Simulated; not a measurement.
# La2S2O2Ag2, PBE: a self-consistent calculation at fixed positions

Program: an electronic-structure code (development build), plane waves with its own PAW datasets. The cell is strained, with displaced atoms. It was generated, and needn't be a real material.

## Input

Lengths are in Å, energies in eV and positions fractional. Keys for the starting density, mixing and convergence are left out.

```yaml
crystal:
  lattice:
    - [4.042537, 0.007234, -0.006085]
    - [0.007234, 4.034853, 0.004926]
    - [-0.01356, 0.010978, 9.008899]
  atoms:
    - { symbol: La, position: [0.265872, 0.255561, 0.135672] }
    - { symbol: La, position: [0.720663, 0.70979, 0.886019] }
    - { symbol: S, position: [0.171838, 0.262843, 0.697924] }
    - { symbol: S, position: [0.683757, 0.777379, 0.2888] }
    - { symbol: O, position: [0.788372, 0.257172, 0.008436] }
    - { symbol: O, position: [0.196851, 0.780823, 0.031299] }
    - { symbol: Ag, position: [0.76078, 0.291896, 0.475726] }
    - { symbol: Ag, position: [0.242362, 0.756653, 0.5047] }
kpoints:
  mp_grid: { grid: [5, 5, 2], shift: [0.5, 0.5, 0.5] }
magnetization:
  spin_polarized: false
scf:
  occupations: { method: fermi_dirac }
  lower_state_search: "off"
hamiltonian:
  pseudopotentials: { kind: paw }
  xc: pbe
basis:
  ecutwfc: 420
```

## Result

- Free energy: -30629.9487 eV per cell, -3828.7436 eV per atom (its zero depends on the PAW datasets)
- Energy extrapolated to zero smearing: -30629.9487 eV per cell
- Valence electrons: 84
- k-points at the start of the run: 25
- Spin: not polarised

Electrons near each atom are the smooth valence density's integral over a sphere (radii in Å: La 1.40, S 1.32, O 0.95, Ag 1.40). The spheres may overlap, only waves up to 11 Å⁻¹ are summed, and the values aren't ionic charges.

| Atom | Electrons |
|---|---|
| La 1 | 8.48 |
| La 2 | 8.35 |
| S 3 | 5.28 |
| S 4 | 5.34 |
| O 5 | 5.78 |
| O 6 | 5.77 |
| Ag 7 | 18.07 |
| Ag 8 | 18.04 |

Long-wave Fourier components of the smooth valence density, as its integral over the cell times exp(-iG·r), in electrons:

| h k l | d, Å | Re | Im |
|---|---|---|---|
| 0 0 1 | 9.009 | -13.8 | -4.75 |
| 0 0 2 | 4.504 | 33.8 | 0.46 |
| 1 0 0 | 4.043 | 3.26 | 0.12 |
| 0 1 0 | 4.035 | -3.88 | 0.15 |
| 1 0 -1 | 3.692 | -0.51 | -1.19 |
| 0 1 1 | 3.686 | 0.02 | -1.36 |
| 1 0 1 | 3.684 | 0.32 | 3.33 |
| 0 1 -1 | 3.679 | 5.21 | 1.06 |
| 1 0 -2 | 3.013 | 20.2 | 2.68 |
| 0 1 2 | 3.009 | -7.54 | -0.36 |
| 1 0 2 | 3.004 | -12.5 | -1.33 |
| 0 0 3 | 3.003 | -17.3 | -6.08 |
| 0 1 -2 | 3.002 | 2.74 | 3.33 |
| 1 1 0 | 2.861 | 20.8 | -7.15 |

This state isn't known to be the ground state.
